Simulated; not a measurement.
# Pt2Si2, PBE: a self-consistent calculation at fixed positions

Program: an electronic-structure code (development build), plane waves with its own PAW datasets. The cell is a crystal's, with a point defect. It was generated, and needn't be a real material.

## Input

Lengths are in Å, energies in eV and positions fractional. Keys for the starting density, mixing and convergence are left out.

```yaml
crystal:
  lattice:
    - [0.055755, 4.219673, 0.034578]
    - [4.297639, 0.055755, 0.105358]
    - [2.054978, 2.097767, -4.830648]
  atoms:
    - { symbol: Pt, position: [0.762677, 0.242712, 0.477619] }
    - { symbol: Pt, position: [0.250606, 0.764695, 0.517674] }
    - { symbol: Si, position: [0.391877, 0.374634, 0.208482] }
    - { symbol: Si, position: [0.628782, 0.660608, 0.719976] }
kpoints:
  mp_grid: { grid: [5, 5, 4], shift: [0.5, 0.0, 0.5] }
magnetization:
  spin_polarized: false
scf:
  occupations: { method: fermi_dirac }
  lower_state_search: "off"
hamiltonian:
  pseudopotentials: { kind: paw }
  xc: pbe
basis:
  ecutwfc: 420
```

## Result

- Free energy: -26318.6581 eV per cell, -6579.6645 eV per atom (its zero depends on the PAW datasets)
- Energy extrapolated to zero smearing: -26318.6157 eV per cell
- Valence electrons: 44
- k-points at the start of the run: 50
- Spin: not polarised

Electrons near each atom are the smooth valence density's integral over a sphere (radii in Å: Pt 1.40, Si 1.40). The spheres may overlap, only waves up to 11 Å⁻¹ are summed, and the values aren't ionic charges.

| Atom | Electrons |
|---|---|
| Pt 1 | 17.05 |
| Pt 2 | 17.09 |
| Si 3 | 3.36 |
| Si 4 | 3.89 |

Long-wave Fourier components of the smooth valence density, as its integral over the cell times exp(-iG·r), in electrons:

| h k l | d, Å | Re | Im |
|---|---|---|---|
| 0 0 1 | 4.896 | -28.9 | -0.35 |
| 0 1 0 | 4.004 | -0.46 | 0.24 |
| 1 0 0 | 3.896 | -1.61 | 0.14 |
| 0 1 1 | 3.862 | -7.93 | -0.29 |
| 1 0 1 | 3.853 | -0.08 | -0.46 |
| 1 1 1 | 3.048 | -19.5 | 1.21 |
| 1 -1 0 | 2.971 | -19.3 | 0.53 |
| 0 1 -1 | 2.662 | 2.08 | -0.36 |
| 1 1 0 | 2.643 | 18.8 | -1.26 |
| 1 0 -1 | 2.601 | -2.23 | -0.01 |
| 1 -1 1 | 2.566 | 18.2 | -0.12 |
| 1 0 2 | 2.562 | -3.15 | 0.33 |
| 0 1 2 | 2.539 | 6.38 | 0.23 |
| 1 1 2 | 2.536 | 17.5 | -0.56 |

This state isn't known to be the ground state.
